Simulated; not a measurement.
# B2Ru3Dy, a composed functional: a self-consistent calculation at fixed positions

Program: an electronic-structure code (development build), plane waves with its own PAW datasets. The cell is a known structure type with other elements put in, at an estimated volume. It was generated, and needn't be a real material.

## Input

Lengths are in Å, energies in eV and positions fractional. Keys for the starting density, mixing and convergence are left out.

```yaml
crystal:
  lattice:
    - [2.780164, 4.815384, 0.0]
    - [-2.780164, 4.815384, 0.0]
    - [0.0, 0.0, 3.068503]
  atoms:
    - { symbol: B, position: [0.3333, 0.3334, 0.0] }
    - { symbol: B, position: [0.6666, 0.6667, 0.0] }
    - { symbol: Ru, position: [0.5, 0.5, 0.5] }
    - { symbol: Ru, position: [0.5, 0.0, 0.5] }
    - { symbol: Ru, position: [0.0, 0.5, 0.5] }
    - { symbol: Dy, position: [0.0, 0.0, 0.0] }
kpoints:
  mp_grid: { grid: [4, 4, 6], shift: [0.0, 0.0, 0.0] }
magnetization:
  spin_polarized: false
scf:
  occupations: { method: fermi_dirac }
  lower_state_search: standard
hamiltonian:
  pseudopotentials: { kind: paw }
  xc: { exchange: r2scan, correlation: pbe }
basis:
  ecutwfc: 500
```

## Result

- Free energy: -28598.0244 eV per cell, -4766.3374 eV per atom (its zero depends on the PAW datasets)
- Energy extrapolated to zero smearing: -28597.8611 eV per cell
- Valence electrons: 74
- k-points at the start of the run: 28
- Spin: not polarised

Electrons near each atom are the smooth valence density's integral over a sphere (radii in Å: B 1.15, Ru 1.40, Dy 1.40). The spheres may overlap, only waves up to 11 Å⁻¹ are summed, and the values aren't ionic charges.

| Atom | Electrons |
|---|---|
| B 1 | 3.07 |
| B 2 | 3.07 |
| Ru 3 | 15.42 |
| Ru 4 | 15.42 |
| Ru 5 | 15.42 |
| Dy 6 | 17.84 |

Long-wave Fourier components of the smooth valence density, as its integral over the cell times exp(-iG·r), in electrons:

| h k l | d, Å | Re | Im |
|---|---|---|---|
| 0 1 0 | 4.815 | 0.98 | 0.00 |
| 1 0 0 | 4.815 | 0.98 | 0.00 |
| 1 1 0 | 4.815 | 0.98 | 0.00 |
| 0 0 1 | 3.068 | -13.9 | 0.00 |
| 1 -1 0 | 2.780 | 5.12 | 0.00 |
| 1 2 0 | 2.780 | 5.12 | 0.00 |
| 2 1 0 | 2.780 | 5.12 | 0.00 |
| 0 1 1 | 2.588 | 18.4 | 0.00 |
| 0 1 -1 | 2.588 | 18.4 | 0.00 |
| 1 0 1 | 2.588 | 18.4 | 0.00 |
| 1 0 -1 | 2.588 | 18.4 | 0.00 |
| 1 1 1 | 2.588 | 18.4 | 0.00 |
| 1 1 -1 | 2.588 | 18.4 | 0.00 |
| 0 2 0 | 2.408 | 32.2 | 0.00 |

This state isn't known to be the ground state.
